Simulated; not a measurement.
# O4Mn2Rb2, r2SCAN with spin-orbit coupling: a self-consistent calculation at fixed positions

Program: an electronic-structure code (development build), plane waves with its own PAW datasets. The cell is a known structure type with other elements put in, at an estimated volume. It was generated, and needn't be a real material.

## Input

Lengths are in Å, energies in eV and positions fractional. Keys for the starting density, mixing and convergence are left out.

```yaml
crystal:
  lattice:
    - [0.0, 3.935454, 3.935454]
    - [3.935454, 0.0, 3.935454]
    - [3.935454, 3.935454, 0.0]
  atoms:
    - { symbol: O, position: [0.125, 0.125, 0.125] }
    - { symbol: O, position: [0.625, 0.125, 0.125] }
    - { symbol: O, position: [0.125, 0.125, 0.625] }
    - { symbol: O, position: [0.125, 0.625, 0.125] }
    - { symbol: Mn, position: [0.0, 0.0, 0.0], spin: 4.5, spin_axis: [0.70711, 0.70711, 0.0] }
    - { symbol: Mn, position: [0.25, 0.25, 0.25], spin: 4.5, spin_axis: [0.70711, 0.70711, 0.0] }
    - { symbol: Rb, position: [0.5, 0.5, 0.5] }
    - { symbol: Rb, position: [0.75, 0.75, 0.75] }
kpoints:
  mp_grid: { grid: [4, 4, 4], shift: [0.0, 0.0, 0.0] }
magnetization:
  noncollinear: true
  spin_orbit: true
scf:
  occupations: { method: fermi_dirac }
hamiltonian:
  pseudopotentials: { kind: paw_fr }
  xc: r2scan
basis:
  ecutwfc: 500
```

## Result

- Free energy: -16629.2005 eV per cell, -2078.6501 eV per atom (its zero depends on the PAW datasets)
- Energy extrapolated to zero smearing: -16629.1710 eV per cell
- Valence electrons: 72
- k-points at the start of the run: 18
- Spin: spinor wavefunctions
- Total spin moment of the cell: about (5.6, 5.6, 0.0) μB

Electrons near each atom are the smooth valence density's integral over a sphere (radii in Å: O 0.95, Mn 1.40, Rb 1.40). The spheres may overlap, only waves up to 11 Å⁻¹ are summed, and the values aren't ionic charges. The spin moments are the program's own, under a smooth weight round each atom that overlaps its neighbours', so an atom can show some of a neighbour's spin and they needn't add up to the total.

| Atom | Electrons | Spin moment (x, y, z), μB |
|---|---|---|
| O 1 | 5.93 | 0.63, 0.63, 0.00 |
| O 2 | 5.93 | 0.63, 0.63, 0.00 |
| O 3 | 5.93 | 0.63, 0.63, 0.00 |
| O 4 | 5.93 | 0.63, 0.63, 0.00 |
| Mn 5 | 17.23 | 2.34, 2.34, 0.00 |
| Mn 6 | 17.23 | 2.34, 2.34, 0.00 |
| Rb 7 | 7.47 | 0.01, 0.01, 0.00 |
| Rb 8 | 7.47 | 0.01, 0.01, 0.00 |

Long-wave Fourier components of the smooth valence density, as its integral over the cell times exp(-iG·r), in electrons:

| h k l | d, Å | Re | Im |
|---|---|---|---|
| 0 0 1 | 4.544 | 14.0 | -14.0 |
| 0 1 0 | 4.544 | 14.0 | -14.0 |
| 1 0 0 | 4.544 | 14.0 | -14.0 |
| 1 1 1 | 4.544 | 14.0 | 14.0 |
| 0 1 -1 | 2.783 | 27.0 | 0.00 |
| 1 0 -1 | 2.783 | 27.0 | 0.00 |
| 1 1 2 | 2.783 | 27.0 | 0.00 |
| 1 -1 0 | 2.783 | 27.0 | 0.00 |
| 1 2 1 | 2.783 | 27.0 | 0.00 |
| 2 1 1 | 2.783 | 27.0 | 0.00 |
| 0 1 2 | 2.373 | 0.58 | 0.58 |
| 0 2 1 | 2.373 | 0.58 | 0.58 |
| 1 0 2 | 2.373 | 0.58 | 0.58 |
| 1 1 -1 | 2.373 | 0.58 | -0.58 |

This state isn't known to be the ground state.
